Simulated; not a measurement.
# C4Hg2O4S4P, PBE: a self-consistent calculation at fixed positions

Program: an electronic-structure code (development build), plane waves with its own PAW datasets. The cell is a crystal's, with a point defect. It was generated, and needn't be a real material.

## Input

Lengths are in Å, energies in eV and positions fractional. Keys for the starting density, mixing and convergence are left out.

```yaml
crystal:
  lattice:
    - [-0.004448, 8.104497, 0.013826]
    - [5.43611, -2.029117, -0.014375]
    - [0.604597, -0.011284, -6.420358]
  atoms:
    - { symbol: C, position: [0.124736, 0.51264, 0.77639] }
    - { symbol: C, position: [0.633525, 0.519072, 0.774132] }
    - { symbol: C, position: [0.373047, 0.485307, 0.221471] }
    - { symbol: C, position: [0.872434, 0.48845, 0.227693] }
    - { symbol: Hg, position: [0.997186, 0.001002, 0.999836] }
    - { symbol: Hg, position: [0.497947, 0.999196, 0.999407] }
    - { symbol: O, position: [0.173188, 0.718774, 0.833259] }
    - { symbol: O, position: [0.677498, 0.715531, 0.836554] }
    - { symbol: O, position: [0.318459, 0.284, 0.162605] }
    - { symbol: O, position: [0.822817, 0.280215, 0.165301] }
    - { symbol: S, position: [0.063942, 0.254914, 0.678386] }
    - { symbol: S, position: [0.561089, 0.246892, 0.677281] }
    - { symbol: S, position: [0.43308, 0.739625, 0.321683] }
    - { symbol: S, position: [0.938764, 0.747349, 0.31452] }
    - { symbol: P, position: [0.604789, 0.891499, 0.607253] }
kpoints:
  mp_grid: { grid: [3, 4, 3], shift: [0.5, 0.0, 0.0] }
magnetization:
  spin_polarized: false
scf:
  occupations: { method: fermi_dirac }
  lower_state_search: "off"
hamiltonian:
  pseudopotentials: { kind: paw }
  xc: pbe
basis:
  ecutwfc: 420
```

## Result

- Free energy: -35248.9574 eV per cell, -2349.9305 eV per atom (its zero depends on the PAW datasets)
- Energy extrapolated to zero smearing: -35248.8712 eV per cell
- Valence electrons: 109
- k-points at the start of the run: 19
- Spin: not polarised

Electrons near each atom are the smooth valence density's integral over a sphere (radii in Å: C 1.06, Hg 1.40, O 0.95, S 1.32, P 1.39). The spheres may overlap, only waves up to 11 Å⁻¹ are summed, and the values aren't ionic charges.

| Atom | Electrons |
|---|---|
| C 1 | 4.89 |
| C 2 | 5.03 |
| C 3 | 5.02 |
| C 4 | 4.84 |
| Hg 5 | 18.76 |
| Hg 6 | 18.72 |
| O 7 | 5.90 |
| O 8 | 6.06 |
| O 9 | 5.94 |
| O 10 | 5.86 |
| S 11 | 5.77 |
| S 12 | 5.81 |
| S 13 | 5.91 |
| S 14 | 5.86 |
| P 15 | 4.66 |

Long-wave Fourier components of the smooth valence density, as its integral over the cell times exp(-iG·r), in electrons:

| h k l | d, Å | Re | Im |
|---|---|---|---|
| 1 0 0 | 7.588 | -2.99 | 2.60 |
| 0 0 1 | 6.419 | 37.6 | 2.54 |
| 0 1 0 | 5.410 | 19.1 | 2.32 |
| 1 -1 0 | 5.390 | -0.84 | 3.84 |
| 1 0 1 | 4.976 | 0.97 | -3.43 |
| 1 0 -1 | 4.829 | 3.69 | 0.28 |
| 0 1 1 | 4.347 | 20.9 | 0.36 |
| 1 -1 -1 | 4.287 | 2.43 | -1.37 |
| 1 -1 1 | 3.986 | -0.41 | -2.69 |
| 0 1 -1 | 3.954 | 30.4 | -2.89 |
| 1 1 0 | 3.817 | -2.70 | -0.04 |
| 2 -1 0 | 3.796 | 24.6 | -1.84 |
| 2 0 0 | 3.794 | 27.2 | -1.63 |
| 1 1 1 | 3.407 | 1.86 | -1.80 |

This state isn't known to be the ground state.
